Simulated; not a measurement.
# Li4Y4O8, r2SCAN: a self-consistent calculation at fixed positions

Program: an electronic-structure code (development build), plane waves with its own PAW datasets. The cell is a slab in vacuum. It was generated, and needn't be a real material.

## Input

Lengths are in Å, energies in eV and positions fractional. Keys for the starting density, mixing and convergence are left out.

```yaml
crystal:
  lattice:
    - [6.210103, 0.0, 0.0]
    - [0.138832, -6.197555, 0.0]
    - [0.0, 0.0, 17.244395]
  atoms:
    - { symbol: Li, position: [0.634297, 0.795556, 0.280656] }
    - { symbol: Li, position: [0.124693, 0.542457, 0.124684] }
    - { symbol: Li, position: [0.384629, 0.287869, 0.280006] }
    - { symbol: Li, position: [0.877294, 0.040821, 0.1238] }
    - { symbol: "Y", position: [0.135637, 0.781199, 0.281333] }
    - { symbol: "Y", position: [0.632287, 0.541941, 0.122438] }
    - { symbol: "Y", position: [0.88267, 0.291284, 0.275448] }
    - { symbol: "Y", position: [0.37087, 0.039092, 0.119745] }
    - { symbol: O, position: [0.157549, 0.9538, 0.030407] }
    - { symbol: O, position: [0.655507, 0.897585, 0.062394] }
    - { symbol: O, position: [0.85774, 0.645345, 0.215236] }
    - { symbol: O, position: [0.354896, 0.685648, 0.186864] }
    - { symbol: O, position: [0.091506, 0.109897, 0.202313] }
    - { symbol: O, position: [0.599734, 0.220375, 0.204765] }
    - { symbol: O, position: [0.910133, 0.475548, 0.045108] }
    - { symbol: O, position: [0.394623, 0.377843, 0.043097] }
kpoints:
  mp_grid: { grid: [3, 3, 1], shift: [0.5, 0.0, 0.0] }
magnetization:
  spin_polarized: false
scf:
  occupations: { method: fermi_dirac }
  lower_state_search: "off"
hamiltonian:
  pseudopotentials: { kind: paw }
  xc: r2scan
basis:
  ecutwfc: 500
```

## Result

- Free energy: -20814.1392 eV per cell, -1300.8837 eV per atom (its zero depends on the PAW datasets)
- Energy extrapolated to zero smearing: -20813.8578 eV per cell
- Valence electrons: 104
- k-points at the start of the run: 5
- Spin: not polarised

Electrons near each atom are the smooth valence density's integral over a sphere (radii in Å: Li 1.40, Y 1.40, O 0.95). The spheres may overlap, only waves up to 11 Å⁻¹ are summed, and the values aren't ionic charges.

| Atom | Electrons |
|---|---|
| Li 1 | 2.71 |
| Li 2 | 3.05 |
| Li 3 | 2.88 |
| Li 4 | 3.08 |
| Y 5 | 8.86 |
| Y 6 | 9.03 |
| Y 7 | 8.97 |
| Y 8 | 9.09 |
| O 9 | 5.37 |
| O 10 | 5.53 |
| O 11 | 5.70 |
| O 12 | 5.70 |
| O 13 | 5.72 |
| O 14 | 5.70 |
| O 15 | 5.40 |
| O 16 | 5.42 |

Long-wave Fourier components of the smooth valence density, as its integral over the cell times exp(-iG·r), in electrons:

| h k l | d, Å | Re | Im |
|---|---|---|---|
| 0 0 1 | 17.244 | 45.0 | -74.5 |
| 0 0 2 | 8.622 | -21.4 | -41.6 |
| 1 0 0 | 6.208 | 0.78 | -0.70 |
| 0 1 0 | 6.198 | -0.34 | 0.98 |
| 1 0 1 | 5.841 | -6.47 | -3.75 |
| 1 0 -1 | 5.841 | -8.36 | 1.48 |
| 0 1 1 | 5.832 | 1.18 | 0.95 |
| 0 1 -1 | 5.832 | -0.51 | -0.33 |
| 0 0 3 | 5.748 | -6.15 | -0.25 |
| 1 0 2 | 5.038 | -6.98 | 9.31 |
| 1 0 -2 | 5.038 | -8.65 | -14.2 |
| 0 1 2 | 5.032 | 1.72 | -0.28 |
| 0 1 -2 | 5.032 | 0.22 | 0.03 |
| 1 1 0 | 4.436 | 3.93 | -10.5 |

This state isn't known to be the ground state.
